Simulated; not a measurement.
# C2Cd, PBEsol: a self-consistent calculation at fixed positions

Program: an electronic-structure code (development build), plane waves with its own PAW datasets. The cell is a known structure type with other elements put in, then strained and with its atoms displaced. It was generated, and needn't be a real material.

## Input

Lengths are in Å, energies in eV and positions fractional. Keys for the starting density, mixing and convergence are left out.

```yaml
crystal:
  lattice:
    - [3.095944, -0.003054, -0.009858]
    - [-1.550617, 2.690486, 0.009874]
    - [-0.010647, 0.006167, 3.343408]
  atoms:
    - { symbol: C, position: [0.32535, 0.65998, 0.499438] }
    - { symbol: C, position: [0.664843, 0.32523, 0.5035] }
    - { symbol: Cd, position: [0.003731, 0.007349, 0.991499] }
kpoints:
  mp_grid: { grid: [7, 7, 5], shift: [0.5, 0.0, 0.0] }
magnetization:
  spin_polarized: false
scf:
  occupations: { method: cold, width: 0.0153 }
  lower_state_search: "off"
hamiltonian:
  pseudopotentials: { kind: paw }
  xc: pbesol
basis:
  ecutwfc: 420
```

## Result

- Free energy: -8670.0077 eV per cell, -2890.0026 eV per atom (its zero depends on the PAW datasets)
- Energy extrapolated to zero smearing: -8670.0077 eV per cell
- Valence electrons: 28
- k-points at the start of the run: 123
- Spin: not polarised

Electrons near each atom are the smooth valence density's integral over a sphere (radii in Å: C 1.06, Cd 1.40). The spheres may overlap, only waves up to 11 Å⁻¹ are summed, and the values aren't ionic charges.

| Atom | Electrons |
|---|---|
| C 1 | 3.80 |
| C 2 | 3.80 |
| Cd 3 | 19.14 |

Long-wave Fourier components of the smooth valence density, as its integral over the cell times exp(-iG·r), in electrons:

| h k l | d, Å | Re | Im |
|---|---|---|---|
| 0 0 1 | 3.343 | 9.37 | 0.81 |
| 0 1 0 | 2.689 | 10.4 | -0.67 |
| 1 -1 0 | 2.685 | 10.3 | 0.32 |
| 1 0 0 | 2.681 | 10.4 | -0.35 |
| 1 -1 -1 | 2.101 | 11.1 | -0.31 |
| 0 1 1 | 2.099 | 11.1 | 0.12 |
| 1 0 -1 | 2.095 | 11.0 | -0.70 |
| 0 1 -1 | 2.092 | 11.0 | -0.90 |
| 1 0 1 | 2.088 | 10.9 | 0.32 |
| 1 -1 1 | 2.086 | 11.1 | 0.71 |
| 0 0 2 | 1.672 | 8.25 | 0.74 |
| 1 -2 0 | 1.553 | 7.30 | 0.36 |
| 1 1 0 | 1.550 | 7.29 | -0.35 |
| 2 -1 0 | 1.548 | 7.28 | 0.01 |

This state isn't known to be the ground state.
